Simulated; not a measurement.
# Hg2I4, PBE: a self-consistent calculation at fixed positions

Program: an electronic-structure code (development build), plane waves with its own PAW datasets. The cell matches entry 1010063 of the Crystallography Open Database, at 0.999 times its volume per atom.

## Input

Lengths are in Å, energies in eV and positions fractional. Keys for the starting density, mixing and convergence are left out.

```yaml
crystal:
  lattice:
    - [4.356043, 0.0, 0.0]
    - [0.0, 4.356043, 0.0]
    - [0.0, 0.0, 12.357285]
  atoms:
    - { symbol: Hg, position: [0.0, 0.0, 0.0] }
    - { symbol: Hg, position: [0.5, 0.5, 0.5] }
    - { symbol: I, position: [0.0, 0.5, 0.139] }
    - { symbol: I, position: [0.0, 0.5, 0.639] }
    - { symbol: I, position: [0.5, 0.0, 0.361] }
    - { symbol: I, position: [0.5, 0.0, 0.861] }
kpoints:
  mp_grid: { grid: [4, 4, 2], shift: [0.0, 0.0, 0.0] }
magnetization:
  spin_polarized: false
scf:
  occupations: { method: fermi_dirac, width: 0.0793 }
  lower_state_search: "off"
hamiltonian:
  pseudopotentials: { kind: paw }
  xc: pbe
basis:
  ecutwfc: 420
```

## Result

- Free energy: -57680.1245 eV per cell, -9613.3541 eV per atom (its zero depends on the PAW datasets)
- Energy extrapolated to zero smearing: -57680.1245 eV per cell
- Valence electrons: 108
- k-points at the start of the run: 12
- Spin: not polarised

Electrons near each atom are the smooth valence density's integral over a sphere (radii in Å: Hg 1.40, I 1.40). The spheres may overlap, only waves up to 11 Å⁻¹ are summed, and the values aren't ionic charges.

| Atom | Electrons |
|---|---|
| Hg 1 | 18.60 |
| Hg 2 | 18.60 |
| I 3 | 15.09 |
| I 4 | 15.09 |
| I 5 | 15.09 |
| I 6 | 15.09 |

Long-wave Fourier components of the smooth valence density, as its integral over the cell times exp(-iG·r), in electrons:

| h k l | d, Å | Re | Im |
|---|---|---|---|
| 0 0 2 | 6.179 | 24.9 | 0.00 |
| 0 1 1 | 4.108 | 30.4 | 0.00 |
| 0 1 -1 | 4.108 | 30.4 | 0.00 |
| 1 0 1 | 4.108 | 30.4 | 0.00 |
| 1 0 -1 | 4.108 | 30.4 | 0.00 |
| 0 1 2 | 3.560 | 0.00 | 45.4 |
| 0 1 -2 | 3.560 | 0.00 | -45.4 |
| 1 0 2 | 3.560 | 0.00 | -45.4 |
| 1 0 -2 | 3.560 | 0.00 | 45.4 |
| 0 0 4 | 3.089 | -13.5 | 0.00 |
| 1 1 0 | 3.080 | -15.7 | 0.00 |
| 1 -1 0 | 3.080 | -15.7 | 0.00 |
| 0 1 3 | 2.993 | 25.1 | 0.00 |
| 0 1 -3 | 2.993 | 25.1 | 0.00 |

This state isn't known to be the ground state.
